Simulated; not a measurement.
# Ba2Au4S4Cu, PBE: a self-consistent calculation at fixed positions

Program: an electronic-structure code (development build), plane waves with its own PAW datasets. The cell is a crystal's, with a point defect. It was generated, and needn't be a real material.

## Input

Lengths are in Å, energies in eV and positions fractional. Keys for the starting density, mixing and convergence are left out.

```yaml
crystal:
  lattice:
    - [-0.000358, 6.505093, 0.00664]
    - [6.518259, -0.000358, -0.176784]
    - [3.435842, 3.245724, -6.481749]
  atoms:
    - { symbol: Ba, position: [0.373486, 0.628958, 0.746433] }
    - { symbol: Ba, position: [0.624245, 0.378841, 0.251128] }
    - { symbol: Au, position: [0.002971, 0.499272, 0.499621] }
    - { symbol: Au, position: [0.500612, 0.008924, 0.990907] }
    - { symbol: Au, position: [0.00287, 0.990061, 0.505622] }
    - { symbol: Au, position: [0.004171, 0.010024, 0.996206] }
    - { symbol: S, position: [0.131757, 0.384077, 0.235991] }
    - { symbol: S, position: [0.379183, 0.125083, 0.749399] }
    - { symbol: S, position: [0.862715, 0.619035, 0.759066] }
    - { symbol: S, position: [0.623348, 0.868416, 0.255437] }
    - { symbol: Cu, position: [0.140741, 0.859585, 0.27748] }
kpoints:
  mp_grid: { grid: [3, 3, 3], shift: [0.5, 0.0, 0.5] }
magnetization:
  spin_polarized: false
scf:
  occupations: { method: fermi_dirac }
  lower_state_search: "off"
hamiltonian:
  pseudopotentials: { kind: paw }
  xc: pbe
basis:
  ecutwfc: 420
```

## Result

- Free energy: -74735.8280 eV per cell, -6794.1662 eV per atom (its zero depends on the PAW datasets)
- Energy extrapolated to zero smearing: -74735.7764 eV per cell
- Valence electrons: 139
- k-points at the start of the run: 14
- Spin: not polarised

Electrons near each atom are the smooth valence density's integral over a sphere (radii in Å: Ba 1.40, Au 1.40, S 1.32, Cu 1.40). The spheres may overlap, only waves up to 11 Å⁻¹ are summed, and the values aren't ionic charges.

| Atom | Electrons |
|---|---|
| Ba 1 | 7.34 |
| Ba 2 | 7.34 |
| Au 3 | 18.12 |
| Au 4 | 18.09 |
| Au 5 | 18.15 |
| Au 6 | 18.00 |
| S 7 | 5.42 |
| S 8 | 5.63 |
| S 9 | 5.55 |
| S 10 | 5.46 |
| Cu 11 | 19.51 |

Long-wave Fourier components of the smooth valence density, as its integral over the cell times exp(-iG·r), in electrons:

| h k l | d, Å | Re | Im |
|---|---|---|---|
| 0 0 1 | 6.389 | -2.74 | -15.6 |
| 0 1 1 | 5.934 | 34.6 | -14.2 |
| 1 0 0 | 5.802 | 33.6 | -14.5 |
| 1 0 1 | 5.792 | -37.9 | -8.63 |
| 0 1 0 | 5.677 | 33.5 | 13.0 |
| 1 -1 0 | 4.602 | -3.18 | -17.6 |
| 1 1 1 | 4.602 | -3.02 | -17.8 |
| 1 -1 -1 | 3.807 | 11.3 | 0.40 |
| 1 1 2 | 3.802 | -10.3 | 4.04 |
| 1 1 0 | 3.670 | 11.2 | 0.07 |
| 1 -1 1 | 3.665 | -10.0 | 5.96 |
| 0 1 2 | 3.658 | 19.5 | -7.63 |
| 1 0 -1 | 3.567 | -21.8 | 12.0 |
| 1 0 2 | 3.560 | 27.0 | 11.9 |

This state isn't known to be the ground state.
